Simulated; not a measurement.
# Rh2Ge8Mg2, PBE: a self-consistent calculation at fixed positions

Program: an electronic-structure code (development build), plane waves with its own PAW datasets. The cell is a known structure type with other elements put in, then strained and with its atoms displaced. It was generated, and needn't be a real material.

## Input

Lengths are in Å, energies in eV and positions fractional. Keys for the starting density, mixing and convergence are left out.

```yaml
crystal:
  lattice:
    - [-0.071042, 6.050619, -0.066382]
    - [6.098825, -0.071042, 0.074212]
    - [2.9524, 3.044792, -5.131588]
  atoms:
    - { symbol: Rh, position: [0.248835, 0.263581, 0.519327] }
    - { symbol: Rh, position: [0.727545, 0.74843, 0.485357] }
    - { symbol: Ge, position: [0.687829, 0.490059, 0.279049] }
    - { symbol: Ge, position: [0.530008, 0.998907, 0.284663] }
    - { symbol: Ge, position: [0.031846, 0.22019, 0.253039] }
    - { symbol: Ge, position: [0.160461, 0.688154, 0.329131] }
    - { symbol: Ge, position: [0.80226, 0.310368, 0.712344] }
    - { symbol: Ge, position: [0.973106, 0.762077, 0.741028] }
    - { symbol: Ge, position: [0.494729, 0.971821, 0.745249] }
    - { symbol: Ge, position: [0.329586, 0.513116, 0.692918] }
    - { symbol: Mg, position: [0.002629, 0.011135, 0.99681] }
    - { symbol: Mg, position: [0.516383, 0.486704, 0.977131] }
kpoints:
  mp_grid: { grid: [4, 4, 4], shift: [0.5, 0.5, 0.5] }
magnetization:
  spin_polarized: false
scf:
  occupations: { method: fermi_dirac }
  lower_state_search: "off"
hamiltonian:
  pseudopotentials: { kind: paw }
  xc: pbe
basis:
  ecutwfc: 420
```

## Result

- Free energy: -51012.3060 eV per cell, -4251.0255 eV per atom (its zero depends on the PAW datasets)
- Energy extrapolated to zero smearing: -51012.2398 eV per cell
- Valence electrons: 166
- k-points at the start of the run: 32
- Spin: not polarised

Electrons near each atom are the smooth valence density's integral over a sphere (radii in Å: Rh 1.40, Ge 1.40, Mg 1.40). The spheres may overlap, only waves up to 11 Å⁻¹ are summed, and the values aren't ionic charges.

| Atom | Electrons |
|---|---|
| Rh 1 | 16.66 |
| Rh 2 | 17.00 |
| Ge 3 | 13.19 |
| Ge 4 | 13.15 |
| Ge 5 | 12.98 |
| Ge 6 | 13.16 |
| Ge 7 | 13.23 |
| Ge 8 | 13.00 |
| Ge 9 | 12.94 |
| Ge 10 | 13.48 |
| Mg 11 | 9.45 |
| Mg 12 | 9.52 |

Long-wave Fourier components of the smooth valence density, as its integral over the cell times exp(-iG·r), in electrons:

| h k l | d, Å | Re | Im |
|---|---|---|---|
| 0 1 0 | 5.297 | -7.43 | 1.28 |
| 1 0 1 | 5.260 | 4.92 | 0.13 |
| 0 1 1 | 5.188 | 4.35 | -7.05 |
| 1 0 0 | 5.163 | -2.12 | 3.87 |
| 0 0 1 | 5.133 | -30.3 | 2.67 |
| 1 -1 0 | 4.344 | 13.2 | 2.35 |
| 1 1 1 | 4.245 | 14.9 | -1.46 |
| 1 -1 1 | 3.370 | -0.37 | -4.85 |
| 1 1 0 | 3.274 | -5.45 | -0.97 |
| 1 1 2 | 3.269 | -6.19 | 1.35 |
| 1 -1 -1 | 3.265 | -1.59 | -3.62 |
| 0 2 1 | 3.048 | 15.3 | -0.92 |
| 2 0 1 | 3.024 | 0.16 | 3.21 |
| 0 1 -1 | 3.015 | 9.48 | -2.14 |

This state isn't known to be the ground state.
